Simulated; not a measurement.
# V4O6, a composed functional: a self-consistent calculation at fixed positions

Program: an electronic-structure code (development build), plane waves with its own PAW datasets. The cell is strained, with displaced atoms. It was generated, and needn't be a real material.

## Input

Lengths are in Å, energies in eV and positions fractional. Keys for the starting density, mixing and convergence are left out.

```yaml
crystal:
  lattice:
    - [5.49246491, 0.02284338, -0.00120489]
    - [3.26077324, 4.49422088, 0.01679532]
    - [3.24827603, 1.69297305, 4.14079074]
  atoms:
    - { symbol: V, position: [0.11571539, 0.11941795, 0.08682168] }
    - { symbol: V, position: [0.42492131, 0.40085099, 0.38922156] }
    - { symbol: V, position: [0.89733446, 0.88140864, 0.90456274] }
    - { symbol: V, position: [0.59769187, 0.59699788, 0.60180272] }
    - { symbol: O, position: [0.70581466, 0.82173205, 0.23127127] }
    - { symbol: O, position: [0.25184192, 0.726609, 0.77951378] }
    - { symbol: O, position: [0.77235493, 0.25722052, 0.71313139] }
    - { symbol: O, position: [0.29921894, 0.192033, 0.75908111] }
    - { symbol: O, position: [0.74904951, 0.29095092, 0.19220528] }
    - { symbol: O, position: [0.20944082, 0.74787342, 0.28143159] }
kpoints:
  mp_grid: { grid: [3, 3, 3], shift: [0, 0, 0] }
magnetization:
  spin_polarized: false
scf:
  occupations: { method: fermi_dirac, width: 0.0323 }
hamiltonian:
  pseudopotentials: { kind: paw }
  xc:
    exchange: pbe
    correlation: pbe
    exx: [{ coeff: 0.219, omega: 0.475 }, { coeff: 0.055 }]
basis:
  ecutwfc: 420
```

## Result

The hybrid ran on the mesh above. Its free energy and density were then corrected to a 4×4×4 mesh, by adding the change that a PBE run showed between the two meshes.

- Free energy: -15024.3335 eV per cell, -1502.4334 eV per atom (its zero depends on the PAW datasets)
- Valence electrons: 88
- k-points at the start of the run: 14
- Spin: not polarised

Electrons near each atom are the smooth valence density's integral over a sphere (radii in Å: V 1.40, O 0.95). The spheres may overlap, only waves up to 11 Å⁻¹ are summed, and the values aren't ionic charges.

| Atom | Electrons |
|---|---|
| V 1 | 17.35 |
| V 2 | 17.42 |
| V 3 | 17.55 |
| V 4 | 17.39 |
| O 5 | 6.59 |
| O 6 | 6.62 |
| O 7 | 6.51 |
| O 8 | 6.63 |
| O 9 | 6.67 |
| O 10 | 6.36 |

Long-wave Fourier components of the smooth valence density, as its integral over the cell times exp(-iG·r), in electrons:

| h k l | d, Å | Re | Im |
|---|---|---|---|
| 1 1 1 | 4.712 | -2.27 | 0.00 |
| 0 1 0 | 4.146 | 0.01 | -0.18 |
| 0 0 1 | 4.135 | 2.61 | 0.24 |
| 1 0 0 | 4.125 | -2.69 | 0.73 |
| 0 1 1 | 3.716 | 19.5 | -0.13 |
| 1 1 0 | 3.684 | 19.8 | -0.18 |
| 1 0 1 | 3.667 | 21.3 | -0.14 |
| 1 2 1 | 2.752 | -33.8 | 1.74 |
| 1 1 2 | 2.738 | -33.2 | -1.59 |
| 2 1 1 | 2.720 | -32.8 | 1.60 |
| 1 0 -1 | 2.499 | 20.9 | -1.07 |
| 1 -1 0 | 2.498 | 19.8 | -2.48 |
| 0 1 -1 | 2.493 | 21.4 | -1.00 |
| 1 2 2 | 2.383 | 0.31 | -0.40 |

This state isn't known to be the ground state.
